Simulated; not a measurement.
# As4Be2, r2SCAN: a self-consistent calculation at fixed positions

Program: an electronic-structure code (development build), plane waves with its own PAW datasets. The cell is a known structure type with other elements put in, then strained and with its atoms displaced. It was generated, and needn't be a real material.

## Input

Lengths are in Å, energies in eV and positions fractional. Keys for the starting density, mixing and convergence are left out.

```yaml
crystal:
  lattice:
    - [3.79742, 0.024124, -0.033998]
    - [-1.877818, 3.28597, 0.006281]
    - [-0.079637, -0.028991, 8.827825]
  atoms:
    - { symbol: As, position: [0.000743, 0.01952, 0.996918] }
    - { symbol: As, position: [0.980381, 0.99837, 0.489202] }
    - { symbol: Be, position: [0.334266, 0.679874, 0.758473] }
    - { symbol: Be, position: [0.639213, 0.338347, 0.254942] }
    - { symbol: As, position: [0.312035, 0.656585, 0.237445] }
    - { symbol: As, position: [0.674472, 0.349873, 0.756442] }
kpoints:
  mp_grid: { grid: [5, 6, 2], shift: [0.0, 0.5, 0.5] }
magnetization:
  spin_polarized: false
scf:
  occupations: { method: fermi_dirac }
  lower_state_search: "off"
hamiltonian:
  pseudopotentials: { kind: paw }
  xc: r2scan
basis:
  ecutwfc: 500
```

## Result

- Free energy: -19642.0150 eV per cell, -3273.6692 eV per atom (its zero depends on the PAW datasets)
- Energy extrapolated to zero smearing: -19641.9583 eV per cell
- Valence electrons: 64
- k-points at the start of the run: 30
- Spin: not polarised

Electrons near each atom are the smooth valence density's integral over a sphere (radii in Å: As 1.40, Be 1.31). The spheres may overlap, only waves up to 11 Å⁻¹ are summed, and the values aren't ionic charges.

| Atom | Electrons |
|---|---|
| As 1 | 13.68 |
| As 2 | 13.63 |
| Be 3 | 2.00 |
| Be 4 | 2.00 |
| As 5 | 14.19 |
| As 6 | 14.18 |

Long-wave Fourier components of the smooth valence density, as its integral over the cell times exp(-iG·r), in electrons:

| h k l | d, Å | Re | Im |
|---|---|---|---|
| 0 0 1 | 8.827 | 1.75 | -0.65 |
| 0 0 2 | 4.413 | -2.20 | 1.36 |
| 1 0 0 | 3.309 | 11.4 | 0.82 |
| 0 1 0 | 3.298 | 8.30 | -0.91 |
| 1 -1 0 | 3.273 | 9.64 | 1.67 |
| 1 0 -1 | 3.117 | 17.2 | -0.51 |
| 0 1 -1 | 3.096 | -16.6 | -0.19 |
| 0 1 1 | 3.083 | 15.1 | -1.75 |
| 1 -1 -1 | 3.081 | -17.2 | -0.06 |
| 1 0 1 | 3.079 | -17.9 | -2.90 |
| 1 -1 1 | 3.056 | 16.0 | 0.83 |
| 0 0 3 | 2.942 | -3.38 | -1.64 |
| 1 0 -2 | 2.671 | 28.4 | -0.41 |
| 0 1 -2 | 2.650 | 27.1 | -3.11 |

This state isn't known to be the ground state.
